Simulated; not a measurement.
# C4La2H4, r2SCAN: a self-consistent calculation at fixed positions

Program: an electronic-structure code (development build), plane waves with its own PAW datasets. The cell is a known structure type with other elements put in, at an estimated volume. It was generated, and needn't be a real material.

## Input

Lengths are in Å, energies in eV and positions fractional. Keys for the starting density, mixing and convergence are left out.

```yaml
crystal:
  lattice:
    - [3.862247, 0.0, 0.0]
    - [0.0, 3.862247, 0.0]
    - [0.0, 0.0, 8.007558]
  atoms:
    - { symbol: C, position: [0.173, 0.5, 0.25] }
    - { symbol: C, position: [0.5, 0.827, 0.75] }
    - { symbol: C, position: [0.827, 0.5, 0.25] }
    - { symbol: C, position: [0.5, 0.173, 0.75] }
    - { symbol: La, position: [0.0, 0.0, 0.0] }
    - { symbol: La, position: [0.0, 0.0, 0.5] }
    - { symbol: H, position: [0.5, 0.226, 0.25] }
    - { symbol: H, position: [0.226, 0.5, 0.75] }
    - { symbol: H, position: [0.5, 0.774, 0.25] }
    - { symbol: H, position: [0.774, 0.5, 0.75] }
kpoints:
  mp_grid: { grid: [5, 5, 3], shift: [0.0, 0.0, 0.0] }
magnetization:
  spin_polarized: false
scf:
  occupations: { method: tetrahedron }
  lower_state_search: "off"
hamiltonian:
  pseudopotentials: { kind: paw }
  xc: r2scan
basis:
  ecutwfc: 500
```

## Result

- Free energy: -13594.2170 eV per cell, -1359.4217 eV per atom (its zero depends on the PAW datasets)
- Valence electrons: 42
- k-points at the start of the run: 12
- Spin: not polarised

Electrons near each atom are the smooth valence density's integral over a sphere (radii in Å: C 1.06, La 1.40, H 0.66). The spheres may overlap, only waves up to 11 Å⁻¹ are summed, and the values aren't ionic charges.

| Atom | Electrons |
|---|---|
| C 1 | 4.14 |
| C 2 | 4.14 |
| C 3 | 4.14 |
| C 4 | 4.14 |
| La 5 | 8.17 |
| La 6 | 8.17 |
| H 7 | 0.56 |
| H 8 | 0.56 |
| H 9 | 0.56 |
| H 10 | 0.56 |

Long-wave Fourier components of the smooth valence density, as its integral over the cell times exp(-iG·r), in electrons:

| h k l | d, Å | Re | Im |
|---|---|---|---|
| 0 0 2 | 4.004 | -3.30 | 0.00 |
| 0 1 0 | 3.862 | 6.80 | 0.00 |
| 1 0 0 | 3.862 | 6.80 | 0.00 |
| 0 1 1 | 3.479 | 0.00 | 6.39 |
| 0 1 -1 | 3.479 | 0.00 | -6.39 |
| 1 0 1 | 3.479 | 0.00 | -6.39 |
| 1 0 -1 | 3.479 | 0.00 | 6.39 |
| 0 1 2 | 2.780 | 10.2 | 0.00 |
| 0 1 -2 | 2.780 | 10.2 | 0.00 |
| 1 0 2 | 2.780 | 10.2 | 0.00 |
| 1 0 -2 | 2.780 | 10.2 | 0.00 |
| 1 1 0 | 2.731 | 2.60 | 0.00 |
| 1 -1 0 | 2.731 | 2.60 | 0.00 |
| 1 1 2 | 2.256 | 7.54 | 0.00 |

This state isn't known to be the ground state.
